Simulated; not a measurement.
# Hf8O16, PBE +U: a self-consistent calculation at fixed positions

Program: an electronic-structure code (development build), plane waves with its own PAW datasets. The cell is a crystal's, with a point defect. It was generated, and needn't be a real material.

## Input

Lengths are in Å, energies in eV and positions fractional. Keys for the starting density, mixing and convergence are left out.

```yaml
crystal:
  lattice:
    - [0.0, 5.14308665, 5.14308665]
    - [5.14308665, 0.0, 5.14308665]
    - [5.14308665, 5.14308665, 0.0]
  atoms:
    - { symbol: Hf, position: [0.003563398, 0.003563398, 0.003563398] }
    - { symbol: Hf, position: [0.003563398, 0.003563398, 0.489309806] }
    - { symbol: Hf, position: [0.003563398, 0.489309806, 0.003563398] }
    - { symbol: Hf, position: [0.0, 0.5, 0.5] }
    - { symbol: Hf, position: [0.489309806, 0.003563398, 0.003563398] }
    - { symbol: Hf, position: [0.5, 0.0, 0.5] }
    - { symbol: Hf, position: [0.5, 0.5, 0.0] }
    - { symbol: Hf, position: [0.5, 0.5, 0.5] }
    - { symbol: O, position: [0.125, 0.125, 0.125] }
    - { symbol: O, position: [0.125, 0.125, 0.625] }
    - { symbol: O, position: [0.125, 0.625, 0.125] }
    - { symbol: O, position: [0.125, 0.625, 0.625] }
    - { symbol: O, position: [0.625, 0.125, 0.125] }
    - { symbol: O, position: [0.625, 0.125, 0.625] }
    - { symbol: O, position: [0.625, 0.625, 0.125] }
    - { symbol: O, position: [0.625, 0.625, 0.625] }
    - { symbol: O, position: [0.375, 0.375, 0.375] }
    - { symbol: O, position: [0.375, 0.375, 0.875] }
    - { symbol: O, position: [0.375, 0.875, 0.375] }
    - { symbol: O, position: [0.375, 0.875, 0.875] }
    - { symbol: O, position: [0.875, 0.375, 0.375] }
    - { symbol: O, position: [0.875, 0.375, 0.875] }
    - { symbol: O, position: [0.875, 0.875, 0.375] }
    - { symbol: O, position: [0.875, 0.875, 0.875] }
kpoints:
  mp_grid: { grid: [3, 3, 3], shift: [0.0, 0.0, 0.0] }
magnetization:
  spin_polarized: true
  initial_magnetization: 1.0
scf:
  occupations: { method: gaussian, width: 0.0173 }
hamiltonian:
  pseudopotentials: { kind: paw }
  xc: pbe
  hubbard:
    projectors: all-electron-ortho-atomic
    sites: [{ species: O, l: p, u_eff: 6.62 }]
basis:
  ecutwfc: 420
total_charge: 1
```

## Result

- Free energy: -134862.9219 eV per cell, -5619.2884 eV per atom (its zero depends on the PAW datasets)
- Energy extrapolated to zero smearing: -134862.9219 eV per cell
- Valence electrons: 303
- k-points at the start of the run: 14 (the crystal's symmetry wasn't imposed)
- Spin: collinear

Electrons near each atom are the smooth valence density's integral over a sphere (radii in Å: Hf 1.40, O 0.95). The spheres may overlap, only waves up to 11 Å⁻¹ are summed, and the values aren't ionic charges. The spin moments are the program's own, from other spheres that don't overlap.

| Atom | Electrons | Spin moment, μB |
|---|---|---|
| Hf 1 | 23.82 | 0.00 |
| Hf 2 | 23.82 | 0.00 |
| Hf 3 | 23.82 | 0.00 |
| Hf 4 | 23.80 | 0.00 |
| Hf 5 | 23.82 | 0.00 |
| Hf 6 | 23.80 | 0.00 |
| Hf 7 | 23.80 | 0.00 |
| Hf 8 | 23.80 | 0.00 |
| O 9 | 5.91 | -0.02 |
| O 10 | 5.83 | -0.12 |
| O 11 | 5.86 | 0.00 |
| O 12 | 5.86 | 0.00 |
| O 13 | 5.86 | 0.00 |
| O 14 | 5.86 | 0.00 |
| O 15 | 5.83 | -0.12 |
| O 16 | 5.87 | 0.00 |
| O 17 | 5.86 | -0.03 |
| O 18 | 5.87 | 0.00 |
| O 19 | 5.87 | 0.00 |
| O 20 | 5.87 | 0.00 |
| O 21 | 5.87 | 0.00 |
| O 22 | 5.87 | 0.00 |
| O 23 | 5.87 | 0.00 |
| O 24 | 5.62 | -0.70 |

Long-wave Fourier components of the smooth valence density, as its integral over the cell times exp(-iG·r), in electrons:

| h k l | d, Å | Re | Im |
|---|---|---|---|
| 0 1 0 | 5.939 | -0.14 | -3.13 |
| 1 0 0 | 5.939 | -0.14 | -3.13 |
| 1 1 1 | 5.939 | 0.14 | -3.13 |
| 0 0 1 | 5.939 | -0.14 | -3.13 |
| 0 1 1 | 5.143 | 0.00 | -4.14 |
| 1 0 1 | 5.143 | 0.00 | -4.14 |
| 1 1 0 | 5.143 | 0.00 | -3.97 |
| 1 2 1 | 3.637 | 0.03 | 0.00 |
| 1 -1 0 | 3.637 | -0.24 | 0.00 |
| 2 1 1 | 3.637 | 0.03 | 0.00 |
| 0 1 -1 | 3.637 | -0.03 | 0.00 |
| 1 0 -1 | 3.637 | -0.03 | 0.00 |
| 1 1 2 | 3.637 | 0.24 | 0.00 |
| 0 2 1 | 3.101 | 0.01 | -0.94 |

This state isn't known to be the ground state.
